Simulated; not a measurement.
# Sr2F2Cl2, PBE: a self-consistent calculation at fixed positions

Program: an electronic-structure code (development build), plane waves with its own PAW datasets. The cell matches entry 9013892 of the Crystallography Open Database, at 1.028 times its volume per atom.

## Input

Lengths are in Å, energies in eV and positions fractional. Keys for the starting density, mixing and convergence are left out.

```yaml
crystal:
  lattice:
    - [4.164091, 0.0, 0.0]
    - [0.0, 4.164091, 0.0]
    - [0.0, 0.0, 7.022305]
  atoms:
    - { symbol: Sr, position: [0.25, 0.25, 0.2015] }
    - { symbol: Sr, position: [0.75, 0.75, 0.7985] }
    - { symbol: F, position: [0.75, 0.25, 0.0] }
    - { symbol: F, position: [0.25, 0.75, 0.0] }
    - { symbol: Cl, position: [0.25, 0.25, 0.6429] }
    - { symbol: Cl, position: [0.75, 0.75, 0.3571] }
kpoints:
  mp_grid: { grid: [4, 4, 3], shift: [0.5, 0.5, 0.5] }
magnetization:
  spin_polarized: false
scf:
  occupations: { method: fermi_dirac }
  lower_state_search: "off"
hamiltonian:
  pseudopotentials: { kind: paw }
  xc: pbe
basis:
  ecutwfc: 420
```

## Result

- Free energy: -10878.1079 eV per cell, -1813.0180 eV per atom (its zero depends on the PAW datasets)
- Energy extrapolated to zero smearing: -10878.1079 eV per cell
- Valence electrons: 48
- k-points at the start of the run: 6
- Spin: not polarised

Electrons near each atom are the smooth valence density's integral over a sphere (radii in Å: Sr 1.40, F 0.96, Cl 1.28). The spheres may overlap, only waves up to 11 Å⁻¹ are summed, and the values aren't ionic charges.

| Atom | Electrons |
|---|---|
| Sr 1 | 8.00 |
| Sr 2 | 8.00 |
| F 3 | 6.72 |
| F 4 | 6.72 |
| Cl 5 | 6.25 |
| Cl 6 | 6.25 |

Long-wave Fourier components of the smooth valence density, as its integral over the cell times exp(-iG·r), in electrons:

| h k l | d, Å | Re | Im |
|---|---|---|---|
| 0 0 1 | 7.022 | 10.7 | 0.00 |
| 0 1 1 | 3.582 | -3.73 | 0.00 |
| 0 1 -1 | 3.582 | 3.73 | 0.00 |
| 1 0 1 | 3.582 | -3.73 | 0.00 |
| 1 0 -1 | 3.582 | 3.73 | 0.00 |
| 0 0 2 | 3.511 | 1.04 | 0.00 |
| 1 1 0 | 2.945 | -5.05 | 0.00 |
| 1 -1 0 | 2.945 | 5.05 | 0.00 |
| 1 1 1 | 2.715 | 11.8 | 0.00 |
| 1 1 -1 | 2.715 | 11.8 | 0.00 |
| 1 -1 1 | 2.715 | -11.8 | 0.00 |
| 1 -1 -1 | 2.715 | -11.8 | 0.00 |
| 0 1 2 | 2.684 | -10.4 | 0.00 |
| 0 1 -2 | 2.684 | 10.4 | 0.00 |

This state isn't known to be the ground state.
